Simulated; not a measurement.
# Au2Y2, PBE: a self-consistent calculation at fixed positions

Program: an electronic-structure code (development build), plane waves with its own PAW datasets. The cell is strained, with displaced atoms. It was generated, and needn't be a real material.

## Input

Lengths are in Å, energies in eV and positions fractional. Keys for the starting density, mixing and convergence are left out.

```yaml
crystal:
  lattice:
    - [3.581966, -0.031119, -3.591288]
    - [0.009568, 3.62992, 0.040687]
    - [3.488887, 0.050256, 3.498208]
  atoms:
    - { symbol: Au, position: [0.9622, 0.019374, 0.960201] }
    - { symbol: Au, position: [0.445116, 0.087105, 0.543803] }
    - { symbol: "Y", position: [0.01081, 0.476655, 0.456426] }
    - { symbol: "Y", position: [0.547664, 0.528102, 0.920249] }
kpoints:
  mp_grid: { grid: [4, 5, 4], shift: [0.0, 0.0, 0.5] }
magnetization:
  spin_polarized: false
scf:
  occupations: { method: fermi_dirac }
  lower_state_search: "off"
hamiltonian:
  pseudopotentials: { kind: paw }
  xc: pbe
basis:
  ecutwfc: 420
```

## Result

- Free energy: -33998.2080 eV per cell, -8499.5520 eV per atom (its zero depends on the PAW datasets)
- Energy extrapolated to zero smearing: -33998.1683 eV per cell
- Valence electrons: 60
- k-points at the start of the run: 40
- Spin: not polarised

Electrons near each atom are the smooth valence density's integral over a sphere (radii in Å: Au 1.40, Y 1.40). The spheres may overlap, only waves up to 11 Å⁻¹ are summed, and the values aren't ionic charges.

| Atom | Electrons |
|---|---|
| Au 1 | 17.96 |
| Au 2 | 18.05 |
| Y 3 | 8.95 |
| Y 4 | 9.11 |

Long-wave Fourier components of the smooth valence density, as its integral over the cell times exp(-iG·r), in electrons:

| h k l | d, Å | Re | Im |
|---|---|---|---|
| 1 0 0 | 5.072 | 0.83 | 0.23 |
| 0 0 1 | 4.940 | -0.57 | 9.89 |
| 0 1 0 | 3.629 | 12.5 | -8.56 |
| 1 0 -1 | 3.543 | 14.0 | 14.3 |
| 1 0 1 | 3.534 | 12.9 | 4.67 |
| 1 -1 0 | 2.969 | 3.71 | -4.46 |
| 0 1 1 | 2.953 | 3.45 | 10.4 |
| 1 1 0 | 2.935 | -0.36 | 0.93 |
| 0 1 -1 | 2.897 | 0.73 | 1.51 |
| 1 -1 -1 | 2.565 | 21.0 | 5.74 |
| 1 1 1 | 2.539 | 26.1 | 0.55 |
| 2 0 0 | 2.536 | 23.9 | 7.81 |
| 1 -1 1 | 2.525 | 24.0 | 13.0 |
| 1 1 -1 | 2.507 | 25.7 | -4.84 |

This state isn't known to be the ground state.
